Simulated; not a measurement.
# Lu2Ni4, PBE: a self-consistent calculation at fixed positions

Program: an electronic-structure code (development build), plane waves with its own PAW datasets. The cell is strained, with displaced atoms. It was generated, and needn't be a real material.

## Input

Lengths are in Å, energies in eV and positions fractional. Keys for the starting density, mixing and convergence are left out.

```yaml
crystal:
  lattice:
    - [0.062262, 3.479521, 3.53239]
    - [3.433362, 0.056186, 3.538466]
    - [3.461193, 3.513428, 0.028355]
  atoms:
    - { symbol: Lu, position: [0.005693, 0.002895, 0.97298] }
    - { symbol: Lu, position: [0.256987, 0.236877, 0.243599] }
    - { symbol: Ni, position: [0.630098, 0.586717, 0.656909] }
    - { symbol: Ni, position: [0.153209, 0.610073, 0.647729] }
    - { symbol: Ni, position: [0.651476, 0.632493, 0.123392] }
    - { symbol: Ni, position: [0.603603, 0.112703, 0.633428] }
kpoints:
  mp_grid: { grid: [5, 5, 5], shift: [0.0, 0.5, 0.0] }
magnetization:
  spin_polarized: false
scf:
  occupations: { method: methfessel_paxton, width: 0.2749 }
  lower_state_search: "off"
hamiltonian:
  pseudopotentials: { kind: paw }
  xc: pbe
basis:
  ecutwfc: 420
```

## Result

- Free energy: -52826.0424 eV per cell, -8804.3404 eV per atom (its zero depends on the PAW datasets)
- Energy extrapolated to zero smearing: -52826.0487 eV per cell
- Valence electrons: 122
- k-points at the start of the run: 63
- Spin: not polarised

Electrons near each atom are the smooth valence density's integral over a sphere (radii in Å: Lu 1.40, Ni 1.38). The spheres may overlap, only waves up to 11 Å⁻¹ are summed, and the values aren't ionic charges.

| Atom | Electrons |
|---|---|
| Lu 1 | 23.20 |
| Lu 2 | 23.17 |
| Ni 3 | 18.02 |
| Ni 4 | 18.07 |
| Ni 5 | 17.99 |
| Ni 6 | 18.00 |

Long-wave Fourier components of the smooth valence density, as its integral over the cell times exp(-iG·r), in electrons:

| h k l | d, Å | Re | Im |
|---|---|---|---|
| 1 1 1 | 4.061 | -5.84 | 4.14 |
| 0 0 1 | 4.018 | 3.48 | 9.22 |
| 0 1 0 | 3.973 | -2.07 | -1.08 |
| 1 0 0 | 3.964 | -3.81 | -0.18 |
| 1 1 0 | 3.521 | -1.95 | -1.46 |
| 1 0 1 | 3.467 | 4.52 | 2.09 |
| 0 1 1 | 3.415 | -0.02 | 0.55 |
| 2 1 1 | 2.478 | 29.8 | 5.97 |
| 1 1 2 | 2.466 | 29.0 | 7.62 |
| 1 2 1 | 2.464 | 30.1 | -6.63 |
| 0 1 -1 | 2.463 | 28.4 | 5.01 |
| 1 0 -1 | 2.439 | 29.3 | 2.53 |
| 1 -1 0 | 2.402 | 29.3 | -4.27 |
| 2 2 1 | 2.129 | 35.2 | -22.3 |

This state isn't known to be the ground state.
